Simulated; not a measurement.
# V2P2Rb2, a composed functional: a self-consistent calculation at fixed positions

Program: an electronic-structure code (development build), plane waves with its own PAW datasets. The cell is a known structure type with other elements put in, at an estimated volume. It was generated, and needn't be a real material.

## Input

Lengths are in Å, energies in eV and positions fractional. Keys for the starting density, mixing and convergence are left out.

```yaml
crystal:
  lattice:
    - [4.221714, 0.0, 0.0]
    - [0.0, 4.221714, 0.0]
    - [0.0, 0.0, 7.872418]
  atoms:
    - { symbol: V, position: [0.0, 0.0, 0.0], spin: 2.0 }
    - { symbol: V, position: [0.5, 0.5, 0.0], spin: 2.0 }
    - { symbol: P, position: [0.0, 0.5, 0.1764] }
    - { symbol: P, position: [0.5, 0.0, 0.8236] }
    - { symbol: Rb, position: [0.0, 0.5, 0.6414] }
    - { symbol: Rb, position: [0.5, 0.0, 0.3586] }
kpoints:
  mp_grid: { grid: [4, 4, 3], shift: [0, 0, 0] }
magnetization:
  spin_polarized: true
scf:
  occupations: { method: methfessel_paxton, width: 0.0288 }
hamiltonian:
  pseudopotentials: { kind: paw }
  xc:
    exchange: hjs_pbesol
    correlation: pbesol
    exx: { coeff: 0.233, omega: 0.171 }
basis:
  ecutwfc: 420
```

## Result

- Free energy: -13740.1369 eV per cell, -2290.0228 eV per atom (its zero depends on the PAW datasets)
- Energy extrapolated to zero smearing: -13740.1369 eV per cell
- Valence electrons: 54
- k-points at the start of the run: 12
- Spin: collinear
- Total spin moment of the cell: about 6.0 μB

Electrons near each atom are the smooth valence density's integral over a sphere (radii in Å: V 1.40, P 1.39, Rb 1.40). The spheres may overlap, only waves up to 11 Å⁻¹ are summed, and the values aren't ionic charges. The spin moments are the program's own, from other spheres that don't overlap.

| Atom | Electrons | Spin moment, μB |
|---|---|---|
| V 1 | 12.11 | 2.43 |
| V 2 | 12.11 | 2.43 |
| P 3 | 4.65 | -0.16 |
| P 4 | 4.65 | -0.16 |
| Rb 5 | 7.51 | 0.03 |
| Rb 6 | 7.51 | 0.03 |

Long-wave Fourier components of the smooth valence density, as its integral over the cell times exp(-iG·r), in electrons:

| h k l | d, Å | Re | Im |
|---|---|---|---|
| 0 0 1 | 7.872 | 18.3 | 0.00 |
| 0 0 2 | 3.936 | 13.7 | 0.00 |
| 0 1 1 | 3.720 | -0.01 | -3.27 |
| 0 1 -1 | 3.720 | 0.01 | 3.27 |
| 1 0 1 | 3.720 | 0.01 | 3.27 |
| 1 0 -1 | 3.720 | -0.01 | -3.27 |
| 1 1 0 | 2.985 | 4.66 | 0.06 |
| 1 -1 0 | 2.985 | 4.65 | 0.00 |
| 0 1 2 | 2.879 | -0.02 | 10.3 |
| 0 1 -2 | 2.879 | 0.02 | -10.3 |
| 1 0 2 | 2.879 | 0.02 | -10.3 |
| 1 0 -2 | 2.879 | -0.02 | 10.3 |
| 1 1 1 | 2.791 | 19.3 | 0.05 |
| 1 1 -1 | 2.791 | 19.3 | 0.05 |

This state isn't known to be the ground state.
